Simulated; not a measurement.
# MnH3Ce, PBE: a self-consistent calculation at fixed positions

Program: an electronic-structure code (development build), plane waves with its own PAW datasets. The cell is a known structure type with other elements put in, at an estimated volume. It was generated, and needn't be a real material.

## Input

Lengths are in Å, energies in eV and positions fractional. Keys for the starting density, mixing and convergence are left out.

```yaml
crystal:
  lattice:
    - [3.71370323, 0.0, 0.0]
    - [0.0, 3.71370323, 0.0]
    - [0.0, 0.0, 3.71370323]
  atoms:
    - { symbol: Mn, position: [0.0, 0.0, 0.0] }
    - { symbol: H, position: [0.5, 0.0, 0.0] }
    - { symbol: H, position: [0.0, 0.5, 0.0] }
    - { symbol: H, position: [0.0, 0.0, 0.5] }
    - { symbol: Ce, position: [0.5, 0.5, 0.5] }
kpoints:
  mp_grid: { grid: [5, 5, 5], shift: [0.5, 0.5, 0.5] }
magnetization:
  spin_polarized: true
scf:
  occupations: { method: fermi_dirac }
hamiltonian:
  pseudopotentials: { kind: paw }
  xc: pbe
basis:
  ecutwfc: 420
```

## Result

- Free energy: -10523.4439 eV per cell, -2104.6888 eV per atom (its zero depends on the PAW datasets)
- Energy extrapolated to zero smearing: -10523.3481 eV per cell
- Valence electrons: 30
- k-points at the start of the run: 10
- Spin: collinear
- Total spin moment of the cell: about 1.2 μB

Electrons near each atom are the smooth valence density's integral over a sphere (radii in Å: Mn 1.40, H 0.66, Ce 1.40). The spheres may overlap, only waves up to 11 Å⁻¹ are summed, and the values aren't ionic charges. The spin moments are the program's own, from other spheres that don't overlap.

| Atom | Electrons | Spin moment, μB |
|---|---|---|
| Mn 1 | 14.68 | 1.98 |
| H 2 | 0.67 | 0.01 |
| H 3 | 0.67 | 0.01 |
| H 4 | 0.67 | 0.01 |
| Ce 5 | 9.37 | -0.92 |

Long-wave Fourier components of the smooth valence density, as its integral over the cell times exp(-iG·r), in electrons:

| h k l | d, Å | Re | Im |
|---|---|---|---|
| 0 0 1 | 3.714 | 6.25 | 0.00 |
| 0 1 0 | 3.714 | 6.25 | 0.00 |
| 1 0 0 | 3.714 | 6.25 | 0.00 |
| 0 1 1 | 2.626 | 12.5 | 0.00 |
| 0 1 -1 | 2.626 | 12.5 | 0.00 |
| 1 0 1 | 2.626 | 12.5 | 0.00 |
| 1 0 -1 | 2.626 | 12.5 | 0.00 |
| 1 1 0 | 2.626 | 12.5 | 0.00 |
| 1 -1 0 | 2.626 | 12.5 | 0.00 |
| 1 1 1 | 2.144 | 4.54 | 0.00 |
| 1 1 -1 | 2.144 | 4.54 | 0.00 |
| 1 -1 1 | 2.144 | 4.54 | 0.00 |
| 1 -1 -1 | 2.144 | 4.54 | 0.00 |
| 0 0 2 | 1.857 | 9.09 | 0.00 |

This state isn't known to be the ground state. An open f shell has many self-consistent states, and a run often ends in a higher one.
